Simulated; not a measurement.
# BrINLi6, a composed functional: a self-consistent calculation at fixed positions

Program: an electronic-structure code (development build), plane waves with its own PAW datasets. The cell is a crystal's, with a point defect. It was generated, and needn't be a real material.

## Input

Lengths are in Å, energies in eV and positions fractional. Keys for the starting density, mixing and convergence are left out.

```yaml
crystal:
  lattice:
    - [-0.001659, 4.575302, 4.602956]
    - [4.603126, 0.007221, 4.594076]
    - [4.623492, 4.586788, -0.013145]
  atoms:
    - { symbol: Br, position: [0.992474, 0.026691, 0.994538] }
    - { symbol: I, position: [0.272976, 0.262585, 0.227054] }
    - { symbol: "N", position: [0.505193, 0.462938, 0.517276] }
    - { symbol: Li, position: [0.687327, 0.304481, 0.701999] }
    - { symbol: Li, position: [0.68848, 0.313047, 0.31131] }
    - { symbol: Li, position: [0.302602, 0.714336, 0.311669] }
    - { symbol: Li, position: [0.3224, 0.670406, 0.678654] }
    - { symbol: Li, position: [0.667611, 0.696939, 0.317245] }
    - { symbol: Li, position: [0.308525, 0.337364, 0.685223] }
kpoints:
  mp_grid: { grid: [4, 4, 4], shift: [0.0, 0.0, 0.5] }
magnetization:
  spin_polarized: false
scf:
  occupations: { method: fermi_dirac }
  lower_state_search: "off"
hamiltonian:
  pseudopotentials: { kind: paw }
  xc: { exchange: pbe, correlation: pbe }
basis:
  ecutwfc: 420
```

## Result

- Free energy: -11912.2771 eV per cell, -1323.5863 eV per atom (its zero depends on the PAW datasets)
- Energy extrapolated to zero smearing: -11912.2247 eV per cell
- Valence electrons: 47
- k-points at the start of the run: 32
- Spin: not polarised

Electrons near each atom are the smooth valence density's integral over a sphere (radii in Å: Br 1.40, I 1.40, N 1.02, Li 1.40). The spheres may overlap, only waves up to 11 Å⁻¹ are summed, and the values aren't ionic charges.

| Atom | Electrons |
|---|---|
| Br 1 | 6.08 |
| I 2 | 15.10 |
| N 3 | 5.15 |
| Li 4 | 3.51 |
| Li 5 | 3.61 |
| Li 6 | 2.99 |
| Li 7 | 3.49 |
| Li 8 | 3.10 |
| Li 9 | 4.24 |

Long-wave Fourier components of the smooth valence density, as its integral over the cell times exp(-iG·r), in electrons:

| h k l | d, Å | Re | Im |
|---|---|---|---|
| 0 0 1 | 5.327 | -2.90 | -13.2 |
| 1 0 0 | 5.310 | -7.21 | -13.7 |
| 1 1 1 | 5.307 | -4.55 | 13.3 |
| 0 1 0 | 5.296 | -6.01 | -15.9 |
| 0 1 1 | 4.614 | 2.17 | -2.18 |
| 1 1 0 | 4.605 | 2.53 | 3.40 |
| 1 0 1 | 4.577 | 1.70 | 0.07 |
| 1 0 -1 | 3.267 | 16.7 | -2.48 |
| 1 1 2 | 3.256 | 16.9 | 0.38 |
| 1 2 1 | 3.252 | 16.9 | -1.65 |
| 0 1 -1 | 3.248 | 16.0 | -1.34 |
| 2 1 1 | 3.245 | 16.8 | -2.20 |
| 1 -1 0 | 3.243 | 16.3 | -0.44 |
| 0 1 2 | 2.787 | -2.39 | 9.70 |

This state isn't known to be the ground state.
